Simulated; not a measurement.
# H8S4, PBE: a self-consistent calculation at fixed positions

Program: an electronic-structure code (development build), plane waves with its own PAW datasets. The cell is disordered. It was generated, and needn't be a real material.

## Input

Lengths are in Å, energies in eV and positions fractional. Keys for the starting density, mixing and convergence are left out.

```yaml
crystal:
  lattice:
    - [5.699413, -1.0717, 0.034716]
    - [0.27375, 6.362015, 0.903196]
    - [0.54112, -0.017613, 5.865734]
  atoms:
    - { symbol: H, position: [0.609627, 0.494511, 0.965819] }
    - { symbol: H, position: [0.368457, 0.162869, 0.743047] }
    - { symbol: H, position: [0.347592, 0.861236, 0.665644] }
    - { symbol: H, position: [0.537408, 0.206276, 0.155326] }
    - { symbol: H, position: [0.904128, 0.643242, 0.194646] }
    - { symbol: H, position: [0.769114, 0.266565, 0.58248] }
    - { symbol: H, position: [0.62901, 0.970631, 0.37041] }
    - { symbol: H, position: [0.045109, 0.407073, 0.355125] }
    - { symbol: S, position: [0.102402, 0.002937, 0.325435] }
    - { symbol: S, position: [0.482246, 0.546097, 0.446825] }
    - { symbol: S, position: [0.71037, 0.921535, 0.915235] }
    - { symbol: S, position: [0.049815, 0.39992, 0.89312] }
kpoints:
  mp_grid: { grid: [3, 3, 3], shift: [0.5, 0.0, 0.0] }
magnetization:
  spin_polarized: false
scf:
  occupations: { method: fermi_dirac }
  lower_state_search: "off"
hamiltonian:
  pseudopotentials: { kind: paw }
  xc: pbe
basis:
  ecutwfc: 420
```

## Result

- Free energy: -3712.2729 eV per cell, -309.3561 eV per atom (its zero depends on the PAW datasets)
- Energy extrapolated to zero smearing: -3712.1211 eV per cell
- Valence electrons: 32
- k-points at the start of the run: 14
- Spin: not polarised

Electrons near each atom are the smooth valence density's integral over a sphere (radii in Å: H 0.66, S 1.32). The spheres may overlap, only waves up to 11 Å⁻¹ are summed, and the values aren't ionic charges.

| Atom | Electrons |
|---|---|
| H 1 | 0.39 |
| H 2 | 0.37 |
| H 3 | 0.38 |
| H 4 | 0.39 |
| H 5 | 0.38 |
| H 6 | 0.38 |
| H 7 | 0.37 |
| H 8 | 0.38 |
| S 9 | 4.71 |
| S 10 | 4.71 |
| S 11 | 4.70 |
| S 12 | 4.70 |

Long-wave Fourier components of the smooth valence density, as the integral over the cell of the density times exp(-iG·r), in electrons:

| h k l | d, Å | Re | Im |
|---|---|---|---|
| 0 1 0 | 6.290 | 0.43 | -0.67 |
| 0 0 1 | 5.791 | 0.46 | -1.02 |
| 1 0 0 | 5.702 | 0.95 | 0.84 |
| 0 1 1 | 4.637 | 2.38 | -2.77 |
| 1 -1 0 | 4.596 | 3.70 | 5.02 |
| 1 0 1 | 4.328 | 1.51 | 3.21 |
| 0 1 -1 | 3.962 | 0.16 | 0.65 |
| 1 1 0 | 3.930 | -0.60 | -1.36 |
| 1 0 -1 | 3.841 | 5.08 | 4.21 |
| 1 -1 -1 | 3.633 | 0.77 | 6.81 |
| 1 -1 1 | 3.568 | -7.23 | -0.90 |
| 1 1 1 | 3.563 | -9.08 | -1.92 |
| 0 2 0 | 3.145 | 7.04 | 3.28 |
| 1 1 -1 | 3.010 | -5.38 | 6.09 |

This state isn't known to be the ground state.
